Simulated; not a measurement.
# Ru4S8, a composed functional: a self-consistent calculation at fixed positions

Program: an electronic-structure code (development build), plane waves with its own PAW datasets. The cell is a known structure type with other elements put in, at an estimated volume. It was generated, and needn't be a real material.

## Input

Lengths are in Å, energies in eV and positions fractional. Keys for the starting density, mixing and convergence are left out.

```yaml
crystal:
  lattice:
    - [6.0786379, 0.0, 0.0]
    - [0.0, 6.0786379, 0.0]
    - [0.0, 0.0, 6.0786379]
  atoms:
    - { symbol: Ru, position: [0.0, 0.0, 0.0] }
    - { symbol: Ru, position: [0.5, 0.0, 0.5] }
    - { symbol: Ru, position: [0.5, 0.5, 0.0] }
    - { symbol: Ru, position: [0.0, 0.5, 0.5] }
    - { symbol: S, position: [0.4012, 0.4012, 0.4012] }
    - { symbol: S, position: [0.0988, 0.5988, 0.9012] }
    - { symbol: S, position: [0.9012, 0.0988, 0.5988] }
    - { symbol: S, position: [0.5988, 0.9012, 0.0988] }
    - { symbol: S, position: [0.5988, 0.5988, 0.5988] }
    - { symbol: S, position: [0.9012, 0.4012, 0.0988] }
    - { symbol: S, position: [0.0988, 0.9012, 0.4012] }
    - { symbol: S, position: [0.4012, 0.0988, 0.9012] }
kpoints:
  mp_grid: { grid: [3, 3, 3], shift: [0.0, 0.0, 0.0] }
magnetization:
  spin_polarized: false
scf:
  occupations: { method: fermi_dirac }
  lower_state_search: "off"
hamiltonian:
  pseudopotentials: { kind: paw }
  xc:
    exchange: { pbe: { weight: 1.0, kappa: 0.652, mu: 0.1286 } }
    correlation: lda
basis:
  ecutwfc: 420
```

## Result

- Free energy: -30637.8000 eV per cell, -2553.1500 eV per atom (its zero depends on the PAW datasets)
- Energy extrapolated to zero smearing: -30637.7949 eV per cell
- Valence electrons: 112
- k-points at the start of the run: 4
- Spin: not polarised

Electrons near each atom are the smooth valence density's integral over a sphere (radii in Å: Ru 1.40, S 1.32). The spheres may overlap, only waves up to 11 Å⁻¹ are summed, and the values aren't ionic charges.

| Atom | Electrons |
|---|---|
| Ru 1 | 14.89 |
| Ru 2 | 14.89 |
| Ru 3 | 14.89 |
| Ru 4 | 14.89 |
| S 5 | 5.41 |
| S 6 | 5.41 |
| S 7 | 5.41 |
| S 8 | 5.41 |
| S 9 | 5.41 |
| S 10 | 5.41 |
| S 11 | 5.41 |
| S 12 | 5.41 |

Long-wave Fourier components of the smooth valence density, as its integral over the cell times exp(-iG·r), in electrons:

| h k l | d, Å | Re | Im |
|---|---|---|---|
| 1 1 1 | 3.510 | 30.1 | 0.00 |
| 1 1 -1 | 3.510 | 30.1 | 0.00 |
| 1 -1 1 | 3.510 | 30.1 | 0.00 |
| 1 -1 -1 | 3.510 | 30.1 | 0.00 |
| 0 0 2 | 3.039 | 45.7 | 0.00 |
| 0 2 0 | 3.039 | 45.7 | 0.00 |
| 2 0 0 | 3.039 | 45.7 | 0.00 |
| 0 2 1 | 2.718 | 9.22 | 0.00 |
| 0 2 -1 | 2.718 | -9.22 | 0.00 |
| 1 0 2 | 2.718 | 9.22 | 0.00 |
| 1 0 -2 | 2.718 | -9.22 | 0.00 |
| 2 1 0 | 2.718 | 9.22 | 0.00 |
| 2 -1 0 | 2.718 | -9.22 | 0.00 |
| 1 1 2 | 2.482 | -6.20 | 0.00 |

This state isn't known to be the ground state.
